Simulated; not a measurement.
# Zn2Cu3AgF8, a composed functional: a self-consistent calculation at fixed positions

Program: an electronic-structure code (development build), plane waves with its own PAW datasets. The cell is a crystal's, with a point defect. It was generated, and needn't be a real material.

## Input

Lengths are in Å, energies in eV and positions fractional. Keys for the starting density, mixing and convergence are left out.

```yaml
crystal:
  lattice:
    - [0.085101, 4.634527, 4.626259]
    - [4.538509, 0.011971, 4.69939]
    - [4.458595, 4.627744, 0.091885]
  atoms:
    - { symbol: Zn, position: [0.99499, 0.002751, 0.99086] }
    - { symbol: Zn, position: [0.233881, 0.256839, 0.258707] }
    - { symbol: Cu, position: [0.623696, 0.630895, 0.610829] }
    - { symbol: Cu, position: [0.130696, 0.615428, 0.628976] }
    - { symbol: Ag, position: [0.614311, 0.625307, 0.105198] }
    - { symbol: Cu, position: [0.611746, 0.124814, 0.633409] }
    - { symbol: F, position: [0.362113, 0.368883, 0.379712] }
    - { symbol: F, position: [0.362989, 0.870774, 0.883523] }
    - { symbol: F, position: [0.379627, 0.377824, 0.87307] }
    - { symbol: F, position: [0.884621, 0.383969, 0.867483] }
    - { symbol: F, position: [0.867168, 0.371171, 0.376841] }
    - { symbol: F, position: [0.866334, 0.863707, 0.891326] }
    - { symbol: F, position: [0.346588, 0.878156, 0.380295] }
    - { symbol: F, position: [0.884501, 0.87408, 0.370108] }
kpoints:
  mp_grid: { grid: [4, 4, 4], shift: [0.5, 0.5, 0.0] }
magnetization:
  spin_polarized: false
scf:
  occupations: { method: fermi_dirac }
  lower_state_search: "off"
hamiltonian:
  pseudopotentials: { kind: paw }
  xc: { exchange: r2scan, correlation: pbesol }
basis:
  ecutwfc: 500
```

## Result

- Free energy: -40670.6128 eV per cell, -2905.0438 eV per atom (its zero depends on the PAW datasets)
- Energy extrapolated to zero smearing: -40670.5570 eV per cell
- Valence electrons: 156
- k-points at the start of the run: 32
- Spin: not polarised

Electrons near each atom are the smooth valence density's integral over a sphere (radii in Å: Zn 1.40, Cu 1.40, Ag 1.40, F 0.96). The spheres may overlap, only waves up to 11 Å⁻¹ are summed, and the values aren't ionic charges.

| Atom | Electrons |
|---|---|
| Zn 1 | 11.46 |
| Zn 2 | 11.50 |
| Cu 3 | 18.07 |
| Cu 4 | 18.15 |
| Ag 5 | 18.10 |
| Cu 6 | 18.07 |
| F 7 | 6.74 |
| F 8 | 6.75 |
| F 9 | 6.72 |
| F 10 | 6.74 |
| F 11 | 6.73 |
| F 12 | 6.73 |
| F 13 | 6.72 |
| F 14 | 6.71 |

Long-wave Fourier components of the smooth valence density, as its integral over the cell times exp(-iG·r), in electrons:

| h k l | d, Å | Re | Im |
|---|---|---|---|
| 1 1 1 | 5.343 | -12.2 | -15.0 |
| 0 1 0 | 5.325 | -14.6 | 13.5 |
| 1 0 0 | 5.210 | -13.1 | 10.0 |
| 0 0 1 | 5.200 | -13.6 | 16.2 |
| 1 0 1 | 4.625 | -0.66 | -0.82 |
| 1 1 0 | 4.614 | -0.78 | 0.55 |
| 0 1 1 | 4.454 | 0.48 | 0.25 |
| 2 1 1 | 3.273 | 15.0 | 3.85 |
| 1 2 1 | 3.264 | 15.5 | 2.06 |
| 0 1 -1 | 3.260 | 18.8 | 2.59 |
| 1 1 2 | 3.210 | 19.7 | -5.52 |
| 1 -1 0 | 3.207 | 15.6 | 1.65 |
| 1 0 -1 | 3.148 | 18.4 | 4.61 |
| 2 2 1 | 2.806 | 27.9 | -27.8 |

This state isn't known to be the ground state.
